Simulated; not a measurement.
# F12Sn2Cu2, PBE: a self-consistent calculation at fixed positions

Program: an electronic-structure code (development build), plane waves with its own PAW datasets. The cell matches entry 8103869 of the Crystallography Open Database, at 0.985 times its volume per atom.

## Input

Lengths are in Å, energies in eV and positions fractional. Keys for the starting density, mixing and convergence are left out.

```yaml
crystal:
  lattice:
    - [5.47548284, 0.0, 0.0]
    - [-4.50589552, 9.1050026, 0.0]
    - [-0.23024291, -3.05390254, 4.24777272]
  atoms:
    - { symbol: F, position: [0.748, 0.059, 0.871], spin: 0.0 }
    - { symbol: F, position: [0.748, 0.559, 0.871], spin: 0.0 }
    - { symbol: F, position: [0.252, 0.441, 0.129], spin: 0.0 }
    - { symbol: F, position: [0.252, 0.941, 0.129], spin: 0.0 }
    - { symbol: F, position: [0.737, 0.438, 0.266], spin: 0.0 }
    - { symbol: F, position: [0.737, 0.938, 0.266], spin: 0.0 }
    - { symbol: F, position: [0.263, 0.062, 0.734], spin: 0.0 }
    - { symbol: F, position: [0.263, 0.562, 0.734], spin: 0.0 }
    - { symbol: Sn, position: [0.5, 0.0, 0.5], spin: 0.0 }
    - { symbol: Sn, position: [0.5, 0.5, 0.5], spin: 0.0 }
    - { symbol: Cu, position: [0.0, 0.0, 0.0], spin: 1.0 }
    - { symbol: Cu, position: [0.0, 0.5, 0.0], spin: 1.0 }
    - { symbol: F, position: [0.25, 0.2485, 0.364], spin: 0.0 }
    - { symbol: F, position: [0.25, 0.7485, 0.364], spin: 0.0 }
    - { symbol: F, position: [0.75, 0.2515, 0.636], spin: 0.0 }
    - { symbol: F, position: [0.75, 0.7515, 0.636], spin: 0.0 }
kpoints:
  mp_grid: { grid: [4, 3, 4], shift: [0.0, 0.0, 0.0] }
magnetization:
  spin_polarized: true
scf:
  occupations: { method: fermi_dirac }
hamiltonian:
  pseudopotentials: { kind: paw }
  xc: pbe
basis:
  ecutwfc: 420
```

## Result

- Free energy: -34998.7712 eV per cell, -2187.4232 eV per atom (its zero depends on the PAW datasets)
- Energy extrapolated to zero smearing: -34998.7077 eV per cell
- Valence electrons: 150
- k-points at the start of the run: 26
- Spin: collinear
- Total spin moment of the cell: about 2.0 μB

Electrons near each atom are the smooth valence density's integral over a sphere (radii in Å: F 0.96, Sn 1.40, Cu 1.40). The spheres may overlap, only waves up to 11 Å⁻¹ are summed, and the values aren't ionic charges. The spin moments are the program's own, from other spheres that don't overlap.

| Atom | Electrons | Spin moment, μB |
|---|---|---|
| F 1 | 6.75 | 0.05 |
| F 2 | 6.75 | 0.05 |
| F 3 | 6.75 | 0.05 |
| F 4 | 6.75 | 0.05 |
| F 5 | 6.75 | 0.01 |
| F 6 | 6.75 | 0.01 |
| F 7 | 6.75 | 0.01 |
| F 8 | 6.75 | 0.01 |
| Sn 9 | 13.10 | 0.00 |
| Sn 10 | 13.10 | 0.00 |
| Cu 11 | 18.77 | 0.76 |
| Cu 12 | 18.77 | 0.76 |
| F 13 | 6.75 | 0.05 |
| F 14 | 6.75 | 0.05 |
| F 15 | 6.75 | 0.05 |
| F 16 | 6.75 | 0.05 |

Long-wave Fourier components of the smooth valence density, as its integral over the cell times exp(-iG·r), in electrons:

| h k l | d, Å | Re | Im |
|---|---|---|---|
| 1 0 0 | 4.606 | 9.73 | 0.00 |
| 0 2 -1 | 4.293 | 10.2 | 0.00 |
| 0 0 1 | 4.248 | 10.6 | 0.00 |
| 1 -2 0 | 4.190 | 11.8 | 0.00 |
| 1 0 -1 | 3.855 | 61.8 | 0.00 |
| 0 2 0 | 3.696 | 60.1 | 0.00 |
| 1 -2 1 | 3.694 | 59.9 | 0.00 |
| 1 2 -1 | 2.779 | 36.1 | 0.00 |
| 2 -2 0 | 2.722 | 31.0 | 0.00 |
| 1 0 1 | 2.694 | 32.0 | 0.00 |
| 0 2 -2 | 2.616 | 18.1 | 0.00 |
| 1 -2 -1 | 2.569 | 10.2 | 0.00 |
| 1 -4 1 | 2.539 | 11.4 | 0.00 |
| 2 0 -1 | 2.401 | 16.5 | 0.00 |

This state isn't known to be the ground state.
